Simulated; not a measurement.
# Sr2C2O6, r2SCAN: a self-consistent calculation at fixed positions

Program: an electronic-structure code (development build), plane waves with its own PAW datasets. The cell is a known structure type with other elements put in, at an estimated volume, with no exact symmetry. It was generated, and needn't be a real material.

## Input

Lengths are in Å, energies in eV and positions fractional. Keys for the starting density, mixing and convergence are left out.

```yaml
crystal:
  lattice:
    - [5.97159856, 0.00301552, 0.00738671]
    - [0.0025126, 4.85395264, 0.05070724]
    - [-1.20735521, 0.03875668, 3.88718126]
  atoms:
    - { symbol: Sr, position: [0.708902, 0.228511, 0.376909] }
    - { symbol: Sr, position: [0.339657, 0.74819, 0.710117] }
    - { symbol: C, position: [0.171369, 0.240073, 0.064249] }
    - { symbol: C, position: [0.8241, 0.738451, 0.922825] }
    - { symbol: O, position: [0.107688, 0.271136, 0.670481] }
    - { symbol: O, position: [0.901992, 0.72904, 0.312074] }
    - { symbol: O, position: [0.340255, 0.476144, 0.16583] }
    - { symbol: O, position: [0.689316, 0.988125, 0.830012] }
    - { symbol: O, position: [0.683008, 0.504914, 0.801994] }
    - { symbol: O, position: [0.295937, 0.032203, 0.155569] }
kpoints:
  mp_grid: { grid: [3, 4, 5], shift: [0.0, 0.5, 0.5] }
magnetization:
  spin_polarized: false
scf:
  occupations: { method: methfessel_paxton, width: 0.1824 }
  lower_state_search: "off"
hamiltonian:
  pseudopotentials: { kind: paw }
  xc: r2scan
basis:
  ecutwfc: 500
```

## Result

- Free energy: -11023.7401 eV per cell, -1102.3740 eV per atom (its zero depends on the PAW datasets)
- Energy extrapolated to zero smearing: -11023.7405 eV per cell
- Valence electrons: 64
- k-points at the start of the run: 30
- Spin: not polarised

Electrons near each atom are the smooth valence density's integral over a sphere (radii in Å: Sr 1.40, C 1.06, O 0.95). The spheres may overlap, only waves up to 11 Å⁻¹ are summed, and the values aren't ionic charges.

| Atom | Electrons |
|---|---|
| Sr 1 | 8.34 |
| Sr 2 | 8.30 |
| C 3 | 4.84 |
| C 4 | 4.41 |
| O 5 | 5.69 |
| O 6 | 5.67 |
| O 7 | 5.79 |
| O 8 | 5.87 |
| O 9 | 5.85 |
| O 10 | 6.06 |

Long-wave Fourier components of the smooth valence density, as the integral over the cell of the density times exp(-iG·r), in electrons:

| h k l | d, Å | Re | Im |
|---|---|---|---|
| 1 0 0 | 5.705 | -3.12 | 0.89 |
| 0 1 0 | 4.853 | -0.76 | -1.30 |
| 0 0 1 | 3.888 | 3.71 | 2.22 |
| 1 0 -1 | 3.773 | 0.40 | -1.26 |
| 1 1 0 | 3.709 | -1.46 | -0.88 |
| 1 -1 0 | 3.684 | 1.98 | 1.22 |
| 0 1 1 | 3.065 | -2.38 | 1.27 |
| 0 1 -1 | 3.004 | 4.18 | 2.60 |
| 1 -1 -1 | 3.001 | 16.8 | 1.22 |
| 1 1 -1 | 2.957 | -14.5 | -0.83 |
| 2 0 0 | 2.853 | -17.1 | 1.66 |
| 1 0 1 | 2.845 | -7.25 | -4.57 |
| 2 0 -1 | 2.714 | -16.8 | 2.34 |
| 1 1 1 | 2.475 | 4.17 | 0.36 |

This state isn't known to be the ground state.
